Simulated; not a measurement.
# K4O6Te2, a composed functional: a self-consistent calculation at fixed positions

Program: an electronic-structure code (development build), plane waves with its own PAW datasets. The cell matches entry 2107217 of the Crystallography Open Database, at 0.999 times its volume per atom.

## Input

Lengths are in Å, energies in eV and positions fractional. Keys for the starting density, mixing and convergence are left out.

```yaml
crystal:
  lattice:
    - [3.138129, 5.435396, 0.0]
    - [-3.138129, 5.435396, 0.0]
    - [0.0, 0.0, 7.065913]
  atoms:
    - { symbol: K, position: [0.0, 0.0, 0.0] }
    - { symbol: O, position: [0.269, 0.1126, 0.2595] }
    - { symbol: O, position: [0.6184, 0.269, 0.2595] }
    - { symbol: O, position: [0.1126, 0.6184, 0.2595] }
    - { symbol: O, position: [0.731, 0.8874, 0.7405] }
    - { symbol: O, position: [0.3816, 0.731, 0.7405] }
    - { symbol: O, position: [0.8874, 0.3816, 0.7405] }
    - { symbol: K, position: [0.3333, 0.3334, 0.6246] }
    - { symbol: K, position: [0.6667, 0.6666, 0.3754] }
    - { symbol: Te, position: [0.3333, 0.3334, 0.14428] }
    - { symbol: Te, position: [0.6667, 0.6666, 0.85572] }
    - { symbol: K, position: [0.0, 0.0, 0.5] }
kpoints:
  mp_grid: { grid: [4, 4, 3], shift: [0.0, 0.0, 0.5] }
magnetization:
  spin_polarized: false
scf:
  occupations: { method: fermi_dirac, width: 0.0115 }
  lower_state_search: "off"
hamiltonian:
  pseudopotentials: { kind: paw }
  xc: { exchange: r2scan, correlation: pbesol }
basis:
  ecutwfc: 500
```

## Result

- Free energy: -23615.4808 eV per cell, -1967.9567 eV per atom (its zero depends on the PAW datasets)
- Energy extrapolated to zero smearing: -23615.4808 eV per cell
- Valence electrons: 104
- k-points at the start of the run: 26
- Spin: not polarised

Electrons near each atom are the smooth valence density's integral over a sphere (radii in Å: K 1.40, O 0.95, Te 1.40). The spheres may overlap, only waves up to 11 Å⁻¹ are summed, and the values aren't ionic charges.

| Atom | Electrons |
|---|---|
| K 1 | 7.86 |
| O 2 | 5.79 |
| O 3 | 5.79 |
| O 4 | 5.79 |
| O 5 | 5.79 |
| O 6 | 5.79 |
| O 7 | 5.79 |
| K 8 | 7.84 |
| K 9 | 7.84 |
| Te 10 | 15.20 |
| Te 11 | 15.20 |
| K 12 | 7.86 |

Long-wave Fourier components of the smooth valence density, as its integral over the cell times exp(-iG·r), in electrons:

| h k l | d, Å | Re | Im |
|---|---|---|---|
| 0 0 1 | 7.066 | 4.14 | 0.00 |
| 0 1 0 | 5.435 | -6.78 | 0.00 |
| 1 0 0 | 5.435 | -6.76 | 0.00 |
| 1 1 0 | 5.435 | -6.76 | 0.00 |
| 0 1 1 | 4.308 | -20.9 | 0.00 |
| 0 1 -1 | 4.308 | 15.7 | 0.00 |
| 1 0 1 | 4.308 | -20.9 | 0.00 |
| 1 0 -1 | 4.308 | 15.7 | 0.00 |
| 1 1 1 | 4.308 | 15.7 | 0.00 |
| 1 1 -1 | 4.308 | -20.9 | 0.00 |
| 0 0 2 | 3.533 | -23.1 | 0.00 |
| 1 -1 0 | 3.138 | 30.5 | 0.00 |
| 1 2 0 | 3.138 | 30.5 | 0.00 |
| 2 1 0 | 3.138 | 30.5 | 0.00 |

This state isn't known to be the ground state.
